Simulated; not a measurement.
# S4Si2Nb10, r2SCAN: a self-consistent calculation at fixed positions

Program: an electronic-structure code (development build), plane waves with its own PAW datasets. The cell is a known structure type with other elements put in, at an estimated volume. It was generated, and needn't be a real material.

## Input

Lengths are in Å, energies in eV and positions fractional. Keys for the starting density, mixing and convergence are left out.

```yaml
crystal:
  lattice:
    - [0.0, 0.0, 5.030382]
    - [5.143096, -5.143096, 2.515191]
    - [5.143096, 5.143096, -2.515191]
  atoms:
    - { symbol: S, position: [0.668, 0.5, 0.836] }
    - { symbol: S, position: [0.168, 0.164, 0.5] }
    - { symbol: S, position: [0.332, 0.5, 0.164] }
    - { symbol: S, position: [0.832, 0.836, 0.5] }
    - { symbol: Si, position: [0.25, 0.0, 0.0] }
    - { symbol: Si, position: [0.75, 0.0, 0.0] }
    - { symbol: Nb, position: [0.75, 0.5, 0.5] }
    - { symbol: Nb, position: [0.25, 0.5, 0.5] }
    - { symbol: Nb, position: [0.2204, 0.852, 0.2928] }
    - { symbol: Nb, position: [0.0724, 0.7072, 0.852] }
    - { symbol: Nb, position: [0.7796, 0.148, 0.7072] }
    - { symbol: Nb, position: [0.9276, 0.2928, 0.148] }
    - { symbol: Nb, position: [0.2796, 0.2928, 0.852] }
    - { symbol: Nb, position: [0.4276, 0.852, 0.7072] }
    - { symbol: Nb, position: [0.7204, 0.7072, 0.148] }
    - { symbol: Nb, position: [0.5724, 0.148, 0.2928] }
kpoints:
  mp_grid: { grid: [4, 3, 3], shift: [0.0, 0.5, 0.5] }
magnetization:
  spin_polarized: false
scf:
  occupations: { method: fermi_dirac }
  lower_state_search: "off"
hamiltonian:
  pseudopotentials: { kind: paw }
  xc: r2scan
basis:
  ecutwfc: 500
```

## Result

- Free energy: -50546.0283 eV per cell, -3159.1268 eV per atom (its zero depends on the PAW datasets)
- Energy extrapolated to zero smearing: -50545.8724 eV per cell
- Valence electrons: 162
- k-points at the start of the run: 14
- Spin: not polarised

Electrons near each atom are the smooth valence density's integral over a sphere (radii in Å: S 1.32, Si 1.40, Nb 1.40). The spheres may overlap, only waves up to 11 Å⁻¹ are summed, and the values aren't ionic charges.

| Atom | Electrons |
|---|---|
| S 1 | 5.48 |
| S 2 | 5.48 |
| S 3 | 5.48 |
| S 4 | 5.48 |
| Si 5 | 3.88 |
| Si 6 | 3.88 |
| Nb 7 | 11.57 |
| Nb 8 | 11.57 |
| Nb 9 | 11.34 |
| Nb 10 | 11.34 |
| Nb 11 | 11.34 |
| Nb 12 | 11.34 |
| Nb 13 | 11.34 |
| Nb 14 | 11.34 |
| Nb 15 | 11.34 |
| Nb 16 | 11.34 |

Long-wave Fourier components of the smooth valence density, as its integral over the cell times exp(-iG·r), in electrons:

| h k l | d, Å | Re | Im |
|---|---|---|---|
| 0 0 1 | 7.273 | -6.20 | 0.00 |
| 0 1 0 | 7.273 | -6.20 | 0.00 |
| 0 1 1 | 5.143 | 3.71 | 0.00 |
| 0 1 -1 | 5.143 | 3.71 | 0.00 |
| 0 0 2 | 3.637 | -14.1 | 0.00 |
| 0 2 0 | 3.637 | -14.1 | 0.00 |
| 1 0 1 | 3.395 | 9.83 | 0.00 |
| 1 0 -2 | 3.395 | -9.83 | 0.00 |
| 1 1 1 | 3.395 | -9.83 | 0.00 |
| 1 1 -2 | 3.395 | 9.83 | 0.00 |
| 1 2 0 | 3.395 | 9.83 | 0.00 |
| 1 2 -1 | 3.395 | -9.83 | 0.00 |
| 1 -1 0 | 3.395 | -9.83 | 0.00 |
| 1 -1 -1 | 3.395 | 9.83 | 0.00 |

This state isn't known to be the ground state.
